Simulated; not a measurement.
# Bi2Fe2O6, LDA: a self-consistent calculation at fixed positions

Program: an electronic-structure code (development build), plane waves with its own PAW datasets. The cell matches entry 4501315 of the Crystallography Open Database, at 0.992 times its volume per atom.

## Input

Lengths are in Å, energies in eV and positions fractional. Keys for the starting density, mixing and convergence are left out.

```yaml
crystal:
  lattice:
    - [2.77399992, 1.6015655, 4.59882168]
    - [-2.77399992, 1.6015655, 4.59882168]
    - [0.0, -3.20314097, 4.59882168]
  atoms:
    - { symbol: Bi, position: [0.0006, 0.0006, 0.0006] }
    - { symbol: Bi, position: [0.5006, 0.5006, 0.5006] }
    - { symbol: Fe, position: [0.2207, 0.2207, 0.2207] }
    - { symbol: Fe, position: [0.7207, 0.7207, 0.7207] }
    - { symbol: O, position: [0.4017, 0.5261, 0.936] }
    - { symbol: O, position: [0.936, 0.4017, 0.5261] }
    - { symbol: O, position: [0.5261, 0.936, 0.4017] }
    - { symbol: O, position: [0.436, 0.0261, 0.9017] }
    - { symbol: O, position: [0.0261, 0.9017, 0.436] }
    - { symbol: O, position: [0.9017, 0.436, 0.0261] }
kpoints:
  mp_grid: { grid: [4, 4, 4], shift: [0.5, 0.5, 0.5] }
magnetization:
  spin_polarized: false
scf:
  occupations: { method: gaussian, width: 0.0444 }
  lower_state_search: "off"
hamiltonian:
  pseudopotentials: { kind: paw }
  xc: lda
basis:
  ecutwfc: 420
```

## Result

- Free energy: -36338.8275 eV per cell, -3633.8828 eV per atom (its zero depends on the PAW datasets)
- Energy extrapolated to zero smearing: -36338.8205 eV per cell
- Valence electrons: 98
- k-points at the start of the run: 10
- Spin: not polarised

Electrons near each atom are the smooth valence density's integral over a sphere (radii in Å: Bi 1.40, Fe 1.40, O 0.95). The spheres may overlap, only waves up to 11 Å⁻¹ are summed, and the values aren't ionic charges.

| Atom | Electrons |
|---|---|
| Bi 1 | 12.67 |
| Bi 2 | 12.67 |
| Fe 3 | 16.21 |
| Fe 4 | 16.21 |
| O 5 | 5.60 |
| O 6 | 5.60 |
| O 7 | 5.60 |
| O 8 | 5.60 |
| O 9 | 5.60 |
| O 10 | 5.60 |

Long-wave Fourier components of the smooth valence density, as its integral over the cell times exp(-iG·r), in electrons:

| h k l | d, Å | Re | Im |
|---|---|---|---|
| 1 0 1 | 3.943 | -10.3 | -15.9 |
| 0 1 1 | 3.943 | -10.3 | -15.9 |
| 1 1 0 | 3.943 | -10.3 | -15.9 |
| 1 1 2 | 2.802 | 25.9 | 8.70 |
| 2 1 1 | 2.802 | 25.9 | 8.70 |
| 1 2 1 | 2.802 | 25.9 | 8.70 |
| 1 -1 0 | 2.774 | 26.7 | 0.00 |
| 0 1 -1 | 2.774 | 26.7 | 0.00 |
| 1 0 -1 | 2.774 | 26.7 | 0.00 |
| 1 0 2 | 2.375 | 8.11 | -6.98 |
| 2 0 1 | 2.375 | -8.11 | 6.98 |
| 0 1 2 | 2.375 | -8.11 | 6.98 |
| 0 2 1 | 2.375 | 8.11 | -6.98 |
| 1 2 0 | 2.375 | -8.11 | 6.98 |

This state isn't known to be the ground state.
